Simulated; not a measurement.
# S6Tl3Sn2, r2SCAN: a self-consistent calculation at fixed positions

Program: an electronic-structure code (development build), plane waves with its own PAW datasets. The cell is a crystal's, with a point defect. It was generated, and needn't be a real material.

## Input

Lengths are in Å, energies in eV and positions fractional. Keys for the starting density, mixing and convergence are left out.

```yaml
crystal:
  lattice:
    - [-0.038189, 3.847307, 0.066993]
    - [11.517436, -2.038385, 0.119745]
    - [0.421166, -0.133834, -7.191194]
  atoms:
    - { symbol: S, position: [0.059372, 0.171358, 0.997593] }
    - { symbol: S, position: [0.959477, 0.812544, 0.027744] }
    - { symbol: Tl, position: [0.553095, 0.012028, 0.767235] }
    - { symbol: Tl, position: [0.504047, 0.996871, 0.221033] }
    - { symbol: Tl, position: [0.315319, 0.67291, 0.753604] }
    - { symbol: Sn, position: [0.153868, 0.319718, 0.727395] }
    - { symbol: Sn, position: [0.827272, 0.713541, 0.288797] }
    - { symbol: S, position: [0.034864, 0.170484, 0.496374] }
    - { symbol: S, position: [0.956729, 0.812965, 0.545881] }
    - { symbol: S, position: [0.706116, 0.439925, 0.707375] }
    - { symbol: S, position: [0.237845, 0.583744, 0.302192] }
kpoints:
  mp_grid: { grid: [5, 2, 3], shift: [0.0, 0.5, 0.5] }
magnetization:
  spin_polarized: false
scf:
  occupations: { method: fermi_dirac }
  lower_state_search: "off"
hamiltonian:
  pseudopotentials: { kind: paw }
  xc: r2scan
total_charge: -2
basis:
  ecutwfc: 500
```

## Result

- Free energy: -51878.7389 eV per cell, -4716.2490 eV per atom (its zero depends on the PAW datasets)
- Energy extrapolated to zero smearing: -51878.7020 eV per cell
- Valence electrons: 105
- k-points at the start of the run: 15
- Spin: not polarised

Electrons near each atom are the smooth valence density's integral over a sphere (radii in Å: S 1.32, Tl 1.40, Sn 1.40). The spheres may overlap, only waves up to 11 Å⁻¹ are summed, and the values aren't ionic charges.

| Atom | Electrons |
|---|---|
| S 1 | 5.29 |
| S 2 | 5.53 |
| Tl 3 | 11.24 |
| Tl 4 | 11.22 |
| Tl 5 | 11.28 |
| Sn 6 | 12.44 |
| Sn 7 | 12.76 |
| S 8 | 5.30 |
| S 9 | 5.52 |
| S 10 | 5.49 |
| S 11 | 5.42 |

Long-wave Fourier components of the smooth valence density, as its integral over the cell times exp(-iG·r), in electrons:

| h k l | d, Å | Re | Im |
|---|---|---|---|
| 0 1 0 | 11.486 | 9.83 | 12.3 |
| 0 0 1 | 7.193 | -4.13 | 12.4 |
| 0 1 1 | 6.222 | 23.9 | -8.82 |
| 0 1 -1 | 5.977 | -9.71 | 6.21 |
| 0 2 0 | 5.743 | -9.14 | -8.45 |
| 0 2 1 | 4.589 | -5.34 | -1.90 |
| 0 2 -1 | 4.393 | 13.5 | 2.28 |
| 0 3 0 | 3.829 | 25.0 | -9.14 |
| 1 -1 0 | 3.803 | -2.76 | 9.98 |
| 1 0 0 | 3.781 | 3.28 | -4.61 |
| 0 0 2 | 3.596 | -33.2 | -1.50 |
| 0 1 2 | 3.477 | -0.82 | -9.52 |
| 1 -2 0 | 3.461 | -24.7 | 1.06 |
| 0 3 1 | 3.444 | 0.50 | 10.1 |

This state isn't known to be the ground state.
